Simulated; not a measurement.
# TeRu, PBE: a self-consistent calculation at fixed positions

Program: an electronic-structure code (development build), plane waves with its own PAW datasets. The cell is a known structure type with other elements put in, then strained and with its atoms displaced. It was generated, and needn't be a real material.

## Input

Lengths are in Å, energies in eV and positions fractional. Keys for the starting density, mixing and convergence are left out.

```yaml
crystal:
  lattice:
    - [0.023695, 2.900112, 2.829579]
    - [2.88584, 0.030869, 2.822405]
    - [2.871563, 2.878661, 0.045147]
  atoms:
    - { symbol: Te, position: [0.991262, 0.992713, 0.998045] }
    - { symbol: Ru, position: [0.4862, 0.513524, 0.517183] }
kpoints:
  mp_grid: { grid: [6, 6, 6], shift: [0.0, 0.0, 0.5] }
magnetization:
  spin_polarized: false
scf:
  occupations: { method: fermi_dirac }
  lower_state_search: "off"
hamiltonian:
  pseudopotentials: { kind: paw }
  xc: pbe
basis:
  ecutwfc: 420
```

## Result

- Free energy: -12857.4826 eV per cell, -6428.7413 eV per atom (its zero depends on the PAW datasets)
- Energy extrapolated to zero smearing: -12857.4336 eV per cell
- Valence electrons: 32
- k-points at the start of the run: 108
- Spin: not polarised

Electrons near each atom are the smooth valence density's integral over a sphere (radii in Å: Te 1.40, Ru 1.40). The spheres may overlap, only waves up to 11 Å⁻¹ are summed, and the values aren't ionic charges.

| Atom | Electrons |
|---|---|
| Te 1 | 14.08 |
| Ru 2 | 14.92 |

Long-wave Fourier components of the smooth valence density, as its integral over the cell times exp(-iG·r), in electrons:

| h k l | d, Å | Re | Im |
|---|---|---|---|
| 1 1 1 | 3.327 | -0.39 | 2.32 |
| 1 0 0 | 3.290 | -0.37 | -0.36 |
| 0 1 0 | 3.279 | -0.36 | 1.38 |
| 0 0 1 | 3.256 | -0.33 | 1.27 |
| 1 0 1 | 2.874 | 18.2 | 0.40 |
| 0 1 1 | 2.867 | 18.0 | -1.28 |
| 1 1 0 | 2.803 | 17.7 | 0.88 |
| 1 1 2 | 2.033 | 11.9 | -0.52 |
| 1 -1 0 | 2.026 | 12.0 | 1.08 |
| 2 1 1 | 2.025 | 11.9 | 0.89 |
| 1 2 1 | 2.018 | 11.8 | -0.18 |
| 1 0 -1 | 1.991 | 11.6 | 1.38 |
| 0 1 -1 | 1.988 | 11.7 | 0.33 |
| 2 1 2 | 1.741 | 0.41 | 1.47 |

This state isn't known to be the ground state.
